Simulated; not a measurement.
# Se2Cu3Cl2O6, a composed functional +U: a self-consistent calculation at fixed positions

Program: an electronic-structure code (development build), plane waves with its own PAW datasets. The cell is strained, with displaced atoms. It was generated, and needn't be a real material.

## Input

Lengths are in Å, energies in eV and positions fractional. Keys for the starting density, mixing and convergence are left out.

```yaml
crystal:
  lattice:
    - [4.23981, 3.146765, -0.153344]
    - [4.207926, -3.100946, -0.049432]
    - [2.641517, 0.132358, -7.555891]
  atoms:
    - { symbol: Se, position: [0.82786, 0.829216, 0.757341] }
    - { symbol: Se, position: [0.148489, 0.189992, 0.26094] }
    - { symbol: Cu, position: [0.995122, 0.011911, 0.987761] }
    - { symbol: Cu, position: [0.434543, 0.432835, 0.81405] }
    - { symbol: Cu, position: [0.544378, 0.548407, 0.209663] }
    - { symbol: Cl, position: [0.296988, 0.300074, 0.60336] }
    - { symbol: Cl, position: [0.722876, 0.702816, 0.375685] }
    - { symbol: O, position: [0.684981, 0.10713, 0.848803] }
    - { symbol: O, position: [0.867082, 0.275069, 0.138107] }
    - { symbol: O, position: [0.303252, 0.88312, 0.117486] }
    - { symbol: O, position: [0.122651, 0.743726, 0.83916] }
    - { symbol: O, position: [0.345981, 0.320478, 0.11961] }
    - { symbol: O, position: [0.653822, 0.644938, 0.864643] }
kpoints:
  mp_grid: { grid: [4, 4, 3], shift: [0.0, 0.0, 0.0] }
magnetization:
  spin_polarized: false
scf:
  occupations: { method: fermi_dirac }
  lower_state_search: "off"
hamiltonian:
  pseudopotentials: { kind: paw }
  xc: { exchange: r2scan, correlation: pbe }
  hubbard:
    projectors: all-electron-ortho-atomic
    sites: [{ species: Cu, l: d, u_eff: 3.53 }]
basis:
  ecutwfc: 500
```

## Result

- Free energy: -36413.4394 eV per cell, -2801.0338 eV per atom (its zero depends on the PAW datasets)
- Energy extrapolated to zero smearing: -36413.3661 eV per cell
- Valence electrons: 139
- k-points at the start of the run: 26
- Spin: not polarised

Electrons near each atom are the smooth valence density's integral over a sphere (radii in Å: Se 1.40, Cu 1.40, Cl 1.28, O 0.95). The spheres may overlap, only waves up to 11 Å⁻¹ are summed, and the values aren't ionic charges.

| Atom | Electrons |
|---|---|
| Se 1 | 17.87 |
| Se 2 | 16.68 |
| Cu 3 | 18.79 |
| Cu 4 | 18.89 |
| Cu 5 | 18.71 |
| Cl 6 | 6.21 |
| Cl 7 | 6.21 |
| O 8 | 5.89 |
| O 9 | 5.69 |
| O 10 | 5.59 |
| O 11 | 5.80 |
| O 12 | 6.14 |
| O 13 | 6.20 |

Eigenvalues of the Hubbard occupation matrices (for one spin):

- Cu 3 3d: 0.74 0.98 0.99 1.00 1.00
- Cu 4 3d: 0.75 0.99 0.99 0.99 0.99
- Cu 5 3d: 0.78 0.98 0.99 0.99 1.00

Long-wave Fourier components of the smooth valence density, as its integral over the cell times exp(-iG·r), in electrons:

| h k l | d, Å | Re | Im |
|---|---|---|---|
| 0 0 1 | 7.487 | 41.9 | 1.65 |
| 0 1 0 | 4.904 | -5.15 | -3.96 |
| 1 0 0 | 4.898 | -5.76 | -0.23 |
| 1 0 1 | 4.651 | -6.29 | 0.59 |
| 0 1 1 | 4.522 | -5.59 | 2.98 |
| 1 1 1 | 4.152 | -17.2 | 0.33 |
| 1 1 0 | 3.954 | 24.6 | 2.33 |
| 0 1 -1 | 3.781 | 23.6 | -5.70 |
| 0 0 2 | 3.744 | -35.9 | 8.13 |
| 1 0 -1 | 3.706 | 16.6 | -0.70 |
| 1 0 2 | 3.401 | 12.6 | -1.86 |
| 1 1 2 | 3.377 | -8.38 | -0.43 |
| 0 1 2 | 3.299 | 15.8 | -1.99 |
| 1 -1 0 | 3.123 | 66.7 | 2.53 |

This state isn't known to be the ground state.
